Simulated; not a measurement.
# LuRh, a composed functional: a self-consistent calculation at fixed positions

Program: an electronic-structure code (development build), plane waves with its own PAW datasets. The cell matches entry 1523660 of the Crystallography Open Database, at 1.022 times its volume per atom.

## Input

Lengths are in Å, energies in eV and positions fractional. Keys for the starting density, mixing and convergence are left out.

```yaml
crystal:
  lattice:
    - [3.358472, 0.0, 0.0]
    - [0.0, 3.358472, 0.0]
    - [0.0, 0.0, 3.358472]
  atoms:
    - { symbol: Lu, position: [0.0, 0.0, 0.0] }
    - { symbol: Rh, position: [0.5, 0.5, 0.5] }
kpoints:
  mp_grid: { grid: [3, 3, 3], shift: [0, 0, 0] }
magnetization:
  spin_polarized: false
scf:
  occupations: { method: fermi_dirac }
hamiltonian:
  pseudopotentials: { kind: paw }
  xc:
    exchange: hjs_pbesol
    correlation: pbesol
    exx: { coeff: 0.203, omega: 0.259 }
basis:
  ecutwfc: 420
```

## Result

The hybrid ran on the mesh above. Its free energy and density were then corrected to a 5×5×5 mesh, by adding the change that a PBEsol run showed between the two meshes.

- Free energy: -20993.2101 eV per cell, -10496.6050 eV per atom (its zero depends on the PAW datasets)
- Valence electrons: 42
- k-points at the start of the run: 4
- Spin: not polarised

Electrons near each atom are the smooth valence density's integral over a sphere (radii in Å: Lu 1.40, Rh 1.40). The spheres may overlap, only waves up to 11 Å⁻¹ are summed, and the values aren't ionic charges.

| Atom | Electrons |
|---|---|
| Lu 1 | 22.99 |
| Rh 2 | 16.29 |

Long-wave Fourier components of the smooth valence density, as its integral over the cell times exp(-iG·r), in electrons:

| h k l | d, Å | Re | Im |
|---|---|---|---|
| 0 0 1 | 3.358 | 6.54 | 0.00 |
| 0 1 0 | 3.358 | 6.54 | 0.00 |
| 1 0 0 | 3.358 | 6.54 | 0.00 |
| 0 1 1 | 2.375 | 23.1 | 0.00 |
| 0 1 -1 | 2.375 | 23.1 | 0.00 |
| 1 0 1 | 2.375 | 23.1 | 0.00 |
| 1 0 -1 | 2.375 | 23.1 | 0.00 |
| 1 1 0 | 2.375 | 23.1 | 0.00 |
| 1 -1 0 | 2.375 | 23.1 | 0.00 |
| 1 1 1 | 1.939 | 5.91 | 0.00 |
| 1 1 -1 | 1.939 | 5.91 | 0.00 |
| 1 -1 1 | 1.939 | 5.91 | 0.00 |
| 1 -1 -1 | 1.939 | 5.91 | 0.00 |
| 0 0 2 | 1.679 | 15.0 | 0.00 |

This state isn't known to be the ground state.
